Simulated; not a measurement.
# S6Tl6B2, a composed functional: a self-consistent calculation at fixed positions

Program: an electronic-structure code (development build), plane waves with its own PAW datasets. The cell is a known structure type with other elements put in, at an estimated volume, with no exact symmetry. It was generated, and needn't be a real material.

## Input

Lengths are in Å, energies in eV and positions fractional. Keys for the starting density, mixing and convergence are left out.

```yaml
crystal:
  lattice:
    - [5.69188983, -0.10835688, 0.04033225]
    - [-0.19304886, 9.95951404, 0.14409915]
    - [-0.94011501, 0.1172258, 6.82903371]
  atoms:
    - { symbol: S, position: [0.672323, 0.236777, 0.467765] }
    - { symbol: S, position: [0.327994, 0.7506, 0.564944] }
    - { symbol: Tl, position: [0.730515, 0.565113, 0.329393] }
    - { symbol: Tl, position: [0.233593, 0.087451, 0.661251] }
    - { symbol: Tl, position: [0.249072, 0.446038, 0.671347] }
    - { symbol: Tl, position: [0.712769, 0.96364, 0.31258] }
    - { symbol: B, position: [0.40732, 0.233609, 0.24735] }
    - { symbol: B, position: [0.618465, 0.741503, 0.758012] }
    - { symbol: S, position: [0.273304, 0.065058, 0.178301] }
    - { symbol: S, position: [0.754538, 0.57773, 0.877265] }
    - { symbol: S, position: [0.75854, 0.90974, 0.820333] }
    - { symbol: S, position: [0.253169, 0.415569, 0.146388] }
    - { symbol: Tl, position: [0.862364, 0.249665, 0.98065] }
    - { symbol: Tl, position: [0.185977, 0.756512, 0.016968] }
kpoints:
  mp_grid: { grid: [3, 2, 3], shift: [0.5, 0.5, 0.0] }
magnetization:
  spin_polarized: false
scf:
  occupations: { method: fermi_dirac, width: 0.0342 }
  lower_state_search: "off"
hamiltonian:
  pseudopotentials: { kind: paw }
  xc: { exchange: r2scan, correlation: pbe }
basis:
  ecutwfc: 500
```

## Result

- Free energy: -74494.2783 eV per cell, -5321.0199 eV per atom (its zero depends on the PAW datasets)
- Energy extrapolated to zero smearing: -74494.2783 eV per cell
- Valence electrons: 120
- k-points at the start of the run: 9
- Spin: not polarised

Electrons near each atom are the smooth valence density's integral over a sphere (radii in Å: S 1.32, Tl 1.40, B 1.15). The spheres may overlap, only waves up to 11 Å⁻¹ are summed, and the values aren't ionic charges.

| Atom | Electrons |
|---|---|
| S 1 | 5.30 |
| S 2 | 5.29 |
| Tl 3 | 11.11 |
| Tl 4 | 11.10 |
| Tl 5 | 11.12 |
| Tl 6 | 11.17 |
| B 7 | 2.70 |
| B 8 | 2.84 |
| S 9 | 5.44 |
| S 10 | 5.35 |
| S 11 | 5.40 |
| S 12 | 5.26 |
| Tl 13 | 11.14 |
| Tl 14 | 11.13 |

Long-wave Fourier components of the smooth valence density, as the integral over the cell of the density times exp(-iG·r), in electrons:

| h k l | d, Å | Re | Im |
|---|---|---|---|
| 0 1 0 | 9.951 | 0.83 | -2.11 |
| 0 0 1 | 6.833 | 2.98 | -0.09 |
| 0 1 1 | 5.712 | -0.31 | -0.10 |
| 1 0 0 | 5.642 | -0.20 | -1.57 |
| 0 1 -1 | 5.558 | -2.17 | 4.97 |
| 1 -1 0 | 4.981 | 0.26 | 4.24 |
| 0 2 0 | 4.975 | 4.79 | -4.98 |
| 1 1 0 | 4.837 | -1.91 | -2.59 |
| 1 0 -1 | 4.654 | -2.90 | -4.84 |
| 1 -1 -1 | 4.296 | -4.30 | -2.85 |
| 1 1 -1 | 4.140 | 7.27 | -2.99 |
| 1 0 1 | 4.100 | 29.8 | 4.87 |
| 0 2 1 | 4.079 | -18.6 | -0.61 |
| 0 2 -1 | 3.967 | -15.8 | 9.28 |

This state isn't known to be the ground state.
